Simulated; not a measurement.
# Mo4Li4S8, a composed functional: a self-consistent calculation at fixed positions

Program: an electronic-structure code (development build), plane waves with its own PAW datasets. The cell is strained, with displaced atoms. It was generated, and needn't be a real material.

## Input

Lengths are in Å, energies in eV and positions fractional. Keys for the starting density, mixing and convergence are left out.

```yaml
crystal:
  lattice:
    - [3.700243, 5.542819, -0.190242]
    - [-3.184864, 5.570355, -0.036567]
    - [-0.038448, 0.114962, 6.291787]
  atoms:
    - { symbol: Mo, position: [0.515333, 0.219806, 0.528346] }
    - { symbol: Mo, position: [0.496032, 0.769753, 0.46661] }
    - { symbol: Li, position: [0.02, 0.718663, 0.00974] }
    - { symbol: Li, position: [0.977814, 0.283515, 0.991706] }
    - { symbol: Mo, position: [0.906153, 0.825543, 0.510855] }
    - { symbol: Mo, position: [0.080337, 0.205505, 0.513103] }
    - { symbol: S, position: [0.075231, 0.435582, 0.774831] }
    - { symbol: S, position: [0.889953, 0.577852, 0.248302] }
    - { symbol: S, position: [0.695978, 0.858262, 0.79962] }
    - { symbol: S, position: [0.330461, 0.103399, 0.199352] }
    - { symbol: S, position: [0.134712, 0.857088, 0.7643] }
    - { symbol: S, position: [0.845048, 0.138882, 0.197616] }
    - { symbol: S, position: [0.692566, 0.379593, 0.757712] }
    - { symbol: S, position: [0.314433, 0.612815, 0.263823] }
    - { symbol: Li, position: [0.53358, 0.220855, 0.994724] }
    - { symbol: Li, position: [0.465859, 0.777608, 0.988183] }
kpoints:
  mp_grid: { grid: [3, 3, 3], shift: [0.5, 0.0, 0.5] }
magnetization:
  spin_polarized: false
scf:
  occupations: { method: fermi_dirac }
  lower_state_search: "off"
hamiltonian:
  pseudopotentials: { kind: paw }
  xc: { exchange: { slater: 0.78, b88: 0.22 }, correlation: pbesol }
basis:
  ecutwfc: 420
```

## Result

- Free energy: -27119.1218 eV per cell, -1694.9451 eV per atom (its zero depends on the PAW datasets)
- Energy extrapolated to zero smearing: -27119.0338 eV per cell
- Valence electrons: 116
- k-points at the start of the run: 14
- Spin: not polarised

Electrons near each atom are the smooth valence density's integral over a sphere (radii in Å: Mo 1.40, Li 1.40, S 1.32). The spheres may overlap, only waves up to 11 Å⁻¹ are summed, and the values aren't ionic charges.

| Atom | Electrons |
|---|---|
| Mo 1 | 12.48 |
| Mo 2 | 12.55 |
| Li 3 | 3.88 |
| Li 4 | 4.19 |
| Mo 5 | 12.92 |
| Mo 6 | 12.66 |
| S 7 | 5.56 |
| S 8 | 5.43 |
| S 9 | 5.53 |
| S 10 | 5.40 |
| S 11 | 5.49 |
| S 12 | 5.31 |
| S 13 | 5.39 |
| S 14 | 5.40 |
| Li 15 | 3.30 |
| Li 16 | 3.20 |

Long-wave Fourier components of the smooth valence density, as the integral over the cell of the density times exp(-iG·r), in electrons:

| h k l | d, Å | Re | Im |
|---|---|---|---|
| 0 0 1 | 6.290 | -31.3 | 1.86 |
| 1 0 0 | 5.964 | 3.11 | 3.40 |
| 0 1 0 | 5.740 | 9.28 | 0.36 |
| 1 1 0 | 5.559 | -6.50 | 0.03 |
| 1 0 -1 | 4.384 | 7.49 | -3.42 |
| 0 1 1 | 4.290 | -6.66 | -0.32 |
| 1 0 1 | 4.274 | -0.64 | 2.75 |
| 0 1 -1 | 4.192 | -10.1 | -0.57 |
| 1 1 -1 | 4.168 | 7.34 | -0.27 |
| 1 1 1 | 4.163 | 0.21 | -0.55 |
| 1 -1 0 | 3.439 | 2.35 | 1.33 |
| 2 1 0 | 3.322 | -11.5 | -0.21 |
| 1 2 0 | 3.206 | -1.57 | 2.51 |
| 0 0 2 | 3.145 | 17.8 | -1.33 |

This state isn't known to be the ground state.
